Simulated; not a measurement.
# Zr6Bi6, r2SCAN: a self-consistent calculation at fixed positions

Program: an electronic-structure code (development build), plane waves with its own PAW datasets. The cell is strained, with displaced atoms. It was generated, and needn't be a real material.

## Input

Lengths are in Å, energies in eV and positions fractional. Keys for the starting density, mixing and convergence are left out.

```yaml
crystal:
  lattice:
    - [3.885179, 0.014268, -0.002882]
    - [1.922674, -5.507408, -0.020154]
    - [0.0107, -0.04978, -14.738771]
  atoms:
    - { symbol: Zr, position: [0.049383, 0.853321, 0.888455] }
    - { symbol: Zr, position: [0.929455, 0.138688, 0.388583] }
    - { symbol: Zr, position: [0.914984, 0.127925, 0.111733] }
    - { symbol: Zr, position: [0.061178, 0.872449, 0.610492] }
    - { symbol: Zr, position: [0.376922, 0.231035, 0.749283] }
    - { symbol: Zr, position: [0.631667, 0.779694, 0.255297] }
    - { symbol: Bi, position: [0.664501, 0.618852, 0.757562] }
    - { symbol: Bi, position: [0.333296, 0.353892, 0.261986] }
    - { symbol: Bi, position: [0.629055, 0.728053, 0.459478] }
    - { symbol: Bi, position: [0.352862, 0.270839, 0.946757] }
    - { symbol: Bi, position: [0.358741, 0.272038, 0.554362] }
    - { symbol: Bi, position: [0.627371, 0.716936, 0.051379] }
kpoints:
  mp_grid: { grid: [5, 3, 2], shift: [0.0, 0.0, 0.0] }
magnetization:
  spin_polarized: false
scf:
  occupations: { method: fermi_dirac }
  lower_state_search: "off"
hamiltonian:
  pseudopotentials: { kind: paw }
  xc: r2scan
basis:
  ecutwfc: 500
```

## Result

- Free energy: -99641.6736 eV per cell, -8303.4728 eV per atom (its zero depends on the PAW datasets)
- Energy extrapolated to zero smearing: -99641.5618 eV per cell
- Valence electrons: 162
- k-points at the start of the run: 16
- Spin: not polarised

Electrons near each atom are the smooth valence density's integral over a sphere (radii in Å: Zr 1.40, Bi 1.40). The spheres may overlap, only waves up to 11 Å⁻¹ are summed, and the values aren't ionic charges.

| Atom | Electrons |
|---|---|
| Zr 1 | 9.87 |
| Zr 2 | 9.91 |
| Zr 3 | 9.82 |
| Zr 4 | 9.88 |
| Zr 5 | 9.96 |
| Zr 6 | 9.87 |
| Bi 7 | 13.10 |
| Bi 8 | 13.10 |
| Bi 9 | 13.00 |
| Bi 10 | 13.00 |
| Bi 11 | 13.03 |
| Bi 12 | 12.98 |

Long-wave Fourier components of the smooth valence density, as its integral over the cell times exp(-iG·r), in electrons:

| h k l | d, Å | Re | Im |
|---|---|---|---|
| 0 0 1 | 14.739 | -1.16 | 1.34 |
| 0 0 2 | 7.369 | 2.82 | 2.21 |
| 0 1 0 | 5.514 | 4.11 | -1.37 |
| 0 1 1 | 5.176 | -3.40 | -0.95 |
| 0 1 -1 | 5.153 | 1.53 | 3.53 |
| 0 0 3 | 4.913 | 0.19 | 1.96 |
| 0 1 2 | 4.429 | 11.0 | 0.44 |
| 0 1 -2 | 4.401 | 9.52 | 4.65 |
| 0 0 4 | 3.685 | 17.8 | -6.77 |
| 0 1 3 | 3.681 | 11.2 | -2.33 |
| 1 0 0 | 3.673 | -18.4 | 0.79 |
| 1 1 0 | 3.656 | -15.9 | 0.68 |
| 0 1 -3 | 3.656 | -11.7 | -6.28 |
| 1 0 -1 | 3.564 | -9.38 | 1.30 |

This state isn't known to be the ground state.
